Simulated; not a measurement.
# S6PdTa2, r2SCAN: a self-consistent calculation at fixed positions

Program: an electronic-structure code (development build), plane waves with its own PAW datasets. The cell matches entry 4344384 of the Crystallography Open Database, at 1.019 times its volume per atom.

## Input

Lengths are in Å, energies in eV and positions fractional. Keys for the starting density, mixing and convergence are left out.

```yaml
crystal:
  lattice:
    - [0.0, 3.292992, 0.0]
    - [5.93131, -1.646496, 0.0]
    - [-1.582709, 1.646496, -9.043801]
  atoms:
    - { symbol: S, position: [0.01129, 0.78154, 0.75896] }
    - { symbol: S, position: [0.98871, 0.21846, 0.24104] }
    - { symbol: Pd, position: [0.0, 0.0, 0.0] }
    - { symbol: S, position: [0.78096, 0.68914, 0.12722] }
    - { symbol: S, position: [0.21904, 0.31086, 0.87278] }
    - { symbol: Ta, position: [0.31514, 0.92395, 0.29367] }
    - { symbol: Ta, position: [0.68486, 0.07605, 0.70633] }
    - { symbol: S, position: [0.34127, 0.22245, 0.53991] }
    - { symbol: S, position: [0.65873, 0.77755, 0.46009] }
kpoints:
  mp_grid: { grid: [6, 3, 2], shift: [0.5, 0.5, 0.5] }
magnetization:
  spin_polarized: false
scf:
  occupations: { method: fermi_dirac }
  lower_state_search: "off"
hamiltonian:
  pseudopotentials: { kind: paw }
  xc: r2scan
basis:
  ecutwfc: 500
```

## Result

- Free energy: -32318.0572 eV per cell, -3590.8952 eV per atom (its zero depends on the PAW datasets)
- Energy extrapolated to zero smearing: -32318.0540 eV per cell
- Valence electrons: 80
- k-points at the start of the run: 18
- Spin: not polarised

Electrons near each atom are the smooth valence density's integral over a sphere (radii in Å: S 1.32, Pd 1.40, Ta 1.40). The spheres may overlap, only waves up to 11 Å⁻¹ are summed, and the values aren't ionic charges.

| Atom | Electrons |
|---|---|
| S 1 | 5.42 |
| S 2 | 5.42 |
| Pd 3 | 17.50 |
| S 4 | 5.44 |
| S 5 | 5.44 |
| Ta 6 | 11.19 |
| Ta 7 | 11.19 |
| S 8 | 5.44 |
| S 9 | 5.44 |

Long-wave Fourier components of the smooth valence density, as its integral over the cell times exp(-iG·r), in electrons:

| h k l | d, Å | Re | Im |
|---|---|---|---|
| 0 0 1 | 9.044 | 8.23 | 0.00 |
| 0 1 0 | 5.843 | 34.4 | 0.00 |
| 0 1 -1 | 5.346 | -1.51 | 0.00 |
| 0 1 1 | 4.562 | 14.3 | 0.00 |
| 0 0 2 | 4.522 | -2.25 | 0.00 |
| 0 1 -2 | 3.918 | 2.31 | 0.00 |
| 0 1 2 | 3.310 | -0.12 | 0.00 |
| 1 0 0 | 3.147 | 10.2 | 0.00 |
| 1 -1 1 | 3.147 | 10.2 | 0.00 |
| 1 0 1 | 3.097 | 10.9 | 0.00 |
| 1 -1 0 | 3.097 | 10.9 | 0.00 |
| 0 0 3 | 3.015 | 12.6 | 0.00 |
| 0 2 -1 | 2.932 | 5.11 | 0.00 |
| 0 2 0 | 2.921 | 5.85 | 0.00 |

This state isn't known to be the ground state.
